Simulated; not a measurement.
# Mn8Pr4, PBE: a self-consistent calculation at fixed positions

Program: an electronic-structure code (development build), plane waves with its own PAW datasets. The cell is a known structure type with other elements put in, then strained and with its atoms displaced. It was generated, and needn't be a real material.

## Input

Lengths are in Å, energies in eV and positions fractional. Keys for the starting density, mixing and convergence are left out.

```yaml
crystal:
  lattice:
    - [-3.941915, 0.003067, 3.896821]
    - [3.915118, 0.001612, 3.870024]
    - [-0.001454, 7.871555, 0.004679]
  atoms:
    - { symbol: Mn, position: [0.99989, 0.265507, 0.627819], spin: 4.5 }
    - { symbol: Mn, position: [0.506978, 0.728814, 0.130641], spin: 4.5 }
    - { symbol: Mn, position: [0.240126, 0.482789, 0.880465], spin: 4.5 }
    - { symbol: Mn, position: [0.754648, 0.008881, 0.365034], spin: 4.5 }
    - { symbol: Mn, position: [0.27492, 0.004961, 0.379553], spin: 4.5 }
    - { symbol: Mn, position: [0.758232, 0.508994, 0.868927], spin: 4.5 }
    - { symbol: Mn, position: [0.982339, 0.741217, 0.622877], spin: 4.5 }
    - { symbol: Mn, position: [0.50888, 0.257198, 0.127443], spin: 4.5 }
    - { symbol: Pr, position: [0.975561, 0.01673, 0.976125], spin: 2.0 }
    - { symbol: Pr, position: [0.505983, 0.510303, 0.500737], spin: 2.0 }
    - { symbol: Pr, position: [0.997958, 0.510991, 0.251687], spin: 2.0 }
    - { symbol: Pr, position: [0.491651, 0.997122, 0.748674], spin: 2.0 }
kpoints:
  mp_grid: { grid: [3, 3, 3], shift: [0.5, 0.5, 0.0] }
magnetization:
  spin_polarized: true
scf:
  occupations: { method: fermi_dirac }
hamiltonian:
  pseudopotentials: { kind: paw }
  xc: pbe
basis:
  ecutwfc: 420
```

## Result

- Free energy: -58926.7493 eV per cell, -4910.5624 eV per atom (its zero depends on the PAW datasets)
- Energy extrapolated to zero smearing: -58926.2229 eV per cell
- Valence electrons: 172
- k-points at the start of the run: 14
- Spin: collinear
- Total spin moment of the cell: about 2.3 μB

Electrons near each atom are the smooth valence density's integral over a sphere (radii in Å: Mn 1.40, Pr 1.40). The spheres may overlap, only waves up to 11 Å⁻¹ are summed, and the values aren't ionic charges. The spin moments are the program's own, from other spheres that don't overlap.

| Atom | Electrons | Spin moment, μB |
|---|---|---|
| Mn 1 | 14.29 | 2.96 |
| Mn 2 | 14.25 | 3.04 |
| Mn 3 | 14.26 | 3.10 |
| Mn 4 | 14.24 | 3.12 |
| Mn 5 | 14.20 | 3.20 |
| Mn 6 | 14.32 | 2.95 |
| Mn 7 | 14.27 | -3.07 |
| Mn 8 | 14.26 | -3.13 |
| Pr 9 | 10.55 | -2.19 |
| Pr 10 | 10.54 | -2.19 |
| Pr 11 | 10.52 | -2.20 |
| Pr 12 | 10.54 | -2.24 |

Long-wave Fourier components of the smooth valence density, as its integral over the cell times exp(-iG·r), in electrons:

| h k l | d, Å | Re | Im |
|---|---|---|---|
| 0 0 1 | 7.872 | -0.50 | 1.01 |
| 1 0 0 | 5.543 | -0.32 | 4.51 |
| 0 1 0 | 5.505 | -4.36 | -1.45 |
| 1 0 1 | 4.534 | -15.1 | 22.9 |
| 1 0 -1 | 4.529 | -16.2 | -21.0 |
| 0 1 1 | 4.512 | -17.5 | -18.7 |
| 0 1 -1 | 4.510 | -18.7 | 15.2 |
| 0 0 2 | 3.936 | -2.58 | 2.17 |
| 1 -1 0 | 3.928 | 0.04 | 1.20 |
| 1 1 0 | 3.883 | -5.42 | -0.63 |
| 1 -1 1 | 3.515 | 3.68 | 3.69 |
| 1 -1 -1 | 3.514 | 2.52 | 1.94 |
| 1 1 1 | 3.484 | 4.78 | -1.96 |
| 1 1 -1 | 3.481 | -0.10 | 6.22 |

This state isn't known to be the ground state. An open f shell has many self-consistent states, and a run often ends in a higher one.
